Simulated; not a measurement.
# SeOs, revPBE: a self-consistent calculation at fixed positions

Program: an electronic-structure code (development build), plane waves with its own PAW datasets. The cell is a known structure type with other elements put in, at an estimated volume. It was generated, and needn't be a real material.

## Input

Lengths are in Å, energies in eV and positions fractional. Keys for the starting density, mixing and convergence are left out.

```yaml
crystal:
  lattice:
    - [3.40006, 0.0, 0.0]
    - [0.0, 3.40006, 0.0]
    - [0.0, 0.0, 3.40006]
  atoms:
    - { symbol: Se, position: [0.5, 0.5, 0.5] }
    - { symbol: Os, position: [0.0, 0.0, 0.0] }
kpoints:
  mp_grid: { grid: [5, 5, 5], shift: [0.0, 0.0, 0.0] }
magnetization:
  spin_polarized: false
scf:
  occupations: { method: fermi_dirac, width: 0.0233 }
  lower_state_search: "off"
hamiltonian:
  pseudopotentials: { kind: paw }
  xc: revpbe
basis:
  ecutwfc: 420
```

## Result

- Free energy: -16864.7169 eV per cell, -8432.3584 eV per atom (its zero depends on the PAW datasets)
- Energy extrapolated to zero smearing: -16864.7130 eV per cell
- Valence electrons: 32
- k-points at the start of the run: 10
- Spin: not polarised

Electrons near each atom are the smooth valence density's integral over a sphere (radii in Å: Se 1.40, Os 1.40). The spheres may overlap, only waves up to 11 Å⁻¹ are summed, and the values aren't ionic charges.

| Atom | Electrons |
|---|---|
| Se 1 | 14.80 |
| Os 2 | 14.28 |

Long-wave Fourier components of the smooth valence density, as its integral over the cell times exp(-iG·r), in electrons:

| h k l | d, Å | Re | Im |
|---|---|---|---|
| 0 0 1 | 3.400 | -1.46 | 0.00 |
| 0 1 0 | 3.400 | -1.46 | 0.00 |
| 1 0 0 | 3.400 | -1.46 | 0.00 |
| 0 1 1 | 2.404 | 16.0 | 0.00 |
| 0 1 -1 | 2.404 | 16.0 | 0.00 |
| 1 0 1 | 2.404 | 16.0 | 0.00 |
| 1 0 -1 | 2.404 | 16.0 | 0.00 |
| 1 1 0 | 2.404 | 16.0 | 0.00 |
| 1 -1 0 | 2.404 | 16.0 | 0.00 |
| 1 1 1 | 1.963 | -2.67 | 0.00 |
| 1 1 -1 | 1.963 | -2.67 | 0.00 |
| 1 -1 1 | 1.963 | -2.67 | 0.00 |
| 1 -1 -1 | 1.963 | -2.67 | 0.00 |
| 0 0 2 | 1.700 | 10.2 | 0.00 |

This state isn't known to be the ground state.
